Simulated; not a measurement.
# MnCCo3, r2SCAN0: a self-consistent calculation at fixed positions

Program: an electronic-structure code (development build), plane waves with its own PAW datasets. The cell is a known structure type with other elements put in, at an estimated volume. It was generated, and needn't be a real material.

## Input

Lengths are in Å, energies in eV and positions fractional. Keys for the starting density, mixing and convergence are left out.

```yaml
crystal:
  lattice:
    - [3.8032601, 0.0, 0.0]
    - [0.0, 3.8032601, 0.0]
    - [0.0, 0.0, 3.8032601]
  atoms:
    - { symbol: Mn, position: [0.0, 0.0, 0.0], spin: 4.5 }
    - { symbol: C, position: [0.5, 0.5, 0.5], spin: 0.0 }
    - { symbol: Co, position: [0.0, 0.5, 0.5], spin: 3.0 }
    - { symbol: Co, position: [0.5, 0.0, 0.5], spin: 3.0 }
    - { symbol: Co, position: [0.5, 0.5, 0.0], spin: 3.0 }
kpoints:
  mp_grid: { grid: [5, 5, 5], shift: [0, 0, 0] }
magnetization:
  spin_polarized: true
scf:
  occupations: { method: gaussian, width: 0.2098 }
hamiltonian:
  pseudopotentials: { kind: paw }
  xc: r2scan0
basis:
  ecutwfc: 500
```

## Result

- Free energy: -19540.6193 eV per cell, -3908.1239 eV per atom (its zero depends on the PAW datasets)
- Energy extrapolated to zero smearing: -19540.6176 eV per cell
- Valence electrons: 70
- k-points at the start of the run: 10
- Spin: collinear
- Total spin moment of the cell: about 10.0 μB

Electrons near each atom are the smooth valence density's integral over a sphere (radii in Å: Mn 1.40, C 1.06, Co 1.39). The spheres may overlap, only waves up to 11 Å⁻¹ are summed, and the values aren't ionic charges. The spin moments are the program's own, from other spheres that don't overlap.

| Atom | Electrons | Spin moment, μB |
|---|---|---|
| Mn 1 | 14.32 | 4.21 |
| C 2 | 4.31 | 0.14 |
| Co 3 | 17.32 | 1.90 |
| Co 4 | 17.29 | 1.88 |
| Co 5 | 17.30 | 1.87 |

Long-wave Fourier components of the smooth valence density, as its integral over the cell times exp(-iG·r), in electrons:

| h k l | d, Å | Re | Im |
|---|---|---|---|
| 0 0 1 | 3.803 | -5.13 | 0.00 |
| 0 1 0 | 3.803 | -5.13 | 0.00 |
| 1 0 0 | 3.803 | -5.09 | 0.00 |
| 0 1 1 | 2.689 | -0.14 | 0.00 |
| 0 1 -1 | 2.689 | -0.14 | 0.00 |
| 1 0 1 | 2.689 | -0.13 | 0.00 |
| 1 0 -1 | 2.689 | -0.13 | 0.00 |
| 1 1 0 | 2.689 | -0.12 | 0.00 |
| 1 -1 0 | 2.689 | -0.12 | 0.00 |
| 1 1 1 | 2.196 | 37.6 | 0.00 |
| 1 1 -1 | 2.196 | 37.6 | 0.00 |
| 1 -1 1 | 2.196 | 37.6 | 0.00 |
| 1 -1 -1 | 2.196 | 37.6 | 0.00 |
| 0 0 2 | 1.902 | 35.7 | 0.00 |

This state isn't known to be the ground state.
